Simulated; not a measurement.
# Ru2N6Nb8, r2SCAN: a self-consistent calculation at fixed positions

Program: an electronic-structure code (development build), plane waves with its own PAW datasets. The cell is a known structure type with other elements put in, then strained and with its atoms displaced. It was generated, and needn't be a real material.

## Input

Lengths are in Å, energies in eV and positions fractional. Keys for the starting density, mixing and convergence are left out.

```yaml
crystal:
  lattice:
    - [1.49324, 2.568279, 0.002815]
    - [-1.524616, 2.586394, 0.019088]
    - [-0.127289, 0.098918, 23.608307]
  atoms:
    - { symbol: Ru, position: [0.348447, 0.330708, 0.25006] }
    - { symbol: Ru, position: [0.696747, 0.60673, 0.754081] }
    - { symbol: "N", position: [0.935212, 0.014869, 0.998125] }
    - { symbol: "N", position: [0.002459, 0.959869, 0.503546] }
    - { symbol: Nb, position: [0.995839, 0.021913, 0.149898] }
    - { symbol: Nb, position: [0.042519, 0.998159, 0.657891] }
    - { symbol: Nb, position: [0.988207, 0.039436, 0.346817] }
    - { symbol: Nb, position: [0.980811, 0.968177, 0.841756] }
    - { symbol: Nb, position: [0.362173, 0.311771, 0.054777] }
    - { symbol: Nb, position: [0.682498, 0.616716, 0.55335] }
    - { symbol: Nb, position: [0.398621, 0.300341, 0.445948] }
    - { symbol: Nb, position: [0.677653, 0.666798, 0.948976] }
    - { symbol: "N", position: [0.685319, 0.653418, 0.099013] }
    - { symbol: "N", position: [0.369259, 0.28228, 0.613776] }
    - { symbol: "N", position: [0.681211, 0.666277, 0.399315] }
    - { symbol: "N", position: [0.40087, 0.319081, 0.883776] }
kpoints:
  mp_grid: { grid: [7, 7, 1], shift: [0.5, 0.5, 0.5] }
magnetization:
  spin_polarized: false
scf:
  occupations: { method: fermi_dirac }
  lower_state_search: "off"
hamiltonian:
  pseudopotentials: { kind: paw }
  xc: r2scan
total_charge: -1
basis:
  ecutwfc: 500
```

## Result

- Free energy: -50587.4560 eV per cell, -3161.7160 eV per atom (its zero depends on the PAW datasets)
- Energy extrapolated to zero smearing: -50587.3282 eV per cell
- Valence electrons: 167
- k-points at the start of the run: 25
- Spin: not polarised

Electrons near each atom are the smooth valence density's integral over a sphere (radii in Å: Ru 1.40, N 1.02, Nb 1.40). The spheres may overlap, only waves up to 11 Å⁻¹ are summed, and the values aren't ionic charges.

| Atom | Electrons |
|---|---|
| Ru 1 | 15.04 |
| Ru 2 | 15.27 |
| N 3 | 5.35 |
| N 4 | 5.30 |
| Nb 5 | 11.91 |
| Nb 6 | 12.14 |
| Nb 7 | 11.84 |
| Nb 8 | 12.37 |
| Nb 9 | 12.51 |
| Nb 10 | 12.12 |
| Nb 11 | 12.35 |
| Nb 12 | 12.14 |
| N 13 | 5.46 |
| N 14 | 5.35 |
| N 15 | 5.40 |
| N 16 | 5.38 |

Long-wave Fourier components of the smooth valence density, as its integral over the cell times exp(-iG·r), in electrons:

| h k l | d, Å | Re | Im |
|---|---|---|---|
| 0 0 1 | 23.607 | 0.61 | 1.15 |
| 0 0 2 | 11.803 | 3.71 | 0.19 |
| 0 0 3 | 7.869 | -0.67 | -3.97 |
| 0 0 4 | 5.902 | -0.69 | -3.02 |
| 0 0 5 | 4.721 | 1.39 | -2.51 |
| 0 0 6 | 3.934 | -8.53 | 2.71 |
| 0 0 7 | 3.372 | -0.97 | 6.02 |
| 0 0 8 | 2.951 | 11.2 | -0.63 |
| 0 0 9 | 2.623 | 2.55 | 4.05 |
| 0 1 0 | 2.618 | 1.65 | -5.30 |
| 0 1 1 | 2.606 | -14.8 | -1.02 |
| 0 1 -1 | 2.598 | 15.3 | 3.69 |
| 1 0 0 | 2.591 | 0.51 | 6.17 |
| 1 1 0 | 2.577 | 6.54 | 0.79 |

This state isn't known to be the ground state.
